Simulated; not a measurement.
# Dy2Sb4Ag2, PBE +U: a self-consistent calculation at fixed positions

Program: an electronic-structure code (development build), plane waves with its own PAW datasets. The cell is strained, with displaced atoms. It was generated, and needn't be a real material.

## Input

Lengths are in Å, energies in eV and positions fractional. Keys for the starting density, mixing and convergence are left out.

```yaml
crystal:
  lattice:
    - [4.272409, 0.00579, -0.014821]
    - [0.00579, 4.115868, -0.072581]
    - [-0.036324, -0.177888, 10.481205]
  atoms:
    - { symbol: Dy, position: [0.245856, 0.195328, 0.260079], spin: 5.0 }
    - { symbol: Dy, position: [0.797199, 0.8762, 0.730177], spin: -5.0 }
    - { symbol: Sb, position: [0.281374, 0.211526, 0.797893], spin: 0.0 }
    - { symbol: Sb, position: [0.746051, 0.755046, 0.20419], spin: 0.0 }
    - { symbol: Ag, position: [0.757242, 0.231264, 0.015575], spin: 0.0 }
    - { symbol: Ag, position: [0.266525, 0.725406, 0.989536], spin: 0.0 }
    - { symbol: Sb, position: [0.76103, 0.205186, 0.485382], spin: 0.0 }
    - { symbol: Sb, position: [0.261522, 0.768249, 0.486081], spin: 0.0 }
kpoints:
  mp_grid: { grid: [4, 5, 2], shift: [0.0, 0.5, 0.0] }
magnetization:
  spin_polarized: true
scf:
  occupations: { method: fermi_dirac }
hamiltonian:
  pseudopotentials: { kind: paw }
  xc: pbe
  hubbard:
    projectors: all-electron-ortho-atomic
    sites: [{ species: Dy, l: f, u_eff: 4.11 }]
basis:
  ecutwfc: 420
```

## Result

- Free energy: -62330.9145 eV per cell, -7791.3643 eV per atom (its zero depends on the PAW datasets)
- Energy extrapolated to zero smearing: -62330.8853 eV per cell
- Valence electrons: 138
- k-points at the start of the run: 22
- Spin: collinear
- Total spin moment of the cell: about 0.0 μB

Electrons near each atom are the smooth valence density's integral over a sphere (radii in Å: Dy 1.40, Sb 1.40, Ag 1.40). The spheres may overlap, only waves up to 11 Å⁻¹ are summed, and the values aren't ionic charges. The spin moments are the program's own, from other spheres that don't overlap.

| Atom | Electrons | Spin moment, μB |
|---|---|---|
| Dy 1 | 17.89 | 4.96 |
| Dy 2 | 17.98 | -4.94 |
| Sb 3 | 13.41 | 0.01 |
| Sb 4 | 13.30 | -0.02 |
| Ag 5 | 18.06 | 0.00 |
| Ag 6 | 18.05 | 0.00 |
| Sb 7 | 13.27 | 0.00 |
| Sb 8 | 13.25 | 0.00 |

Long-wave Fourier components of the smooth valence density, as its integral over the cell times exp(-iG·r), in electrons:

| h k l | d, Å | Re | Im |
|---|---|---|---|
| 0 0 1 | 10.476 | 12.8 | -3.29 |
| 0 0 2 | 5.238 | 3.35 | 1.60 |
| 1 0 0 | 4.272 | 1.49 | -0.42 |
| 0 1 0 | 4.114 | 22.7 | -3.07 |
| 1 0 -1 | 3.966 | 3.73 | -2.83 |
| 1 0 1 | 3.946 | -7.92 | 1.13 |
| 0 1 -1 | 3.875 | 0.67 | -7.70 |
| 0 1 1 | 3.785 | -11.5 | 6.01 |
| 0 0 3 | 3.492 | 0.09 | -5.56 |
| 1 0 -2 | 3.322 | -23.0 | 2.67 |
| 1 0 2 | 3.300 | 16.5 | -1.64 |
| 0 1 -2 | 3.291 | -22.8 | 4.00 |
| 0 1 2 | 3.182 | -2.64 | 2.83 |
| 1 1 0 | 2.967 | 7.57 | 7.92 |

This state isn't known to be the ground state. An open f shell has many self-consistent states, and a run often ends in a higher one.
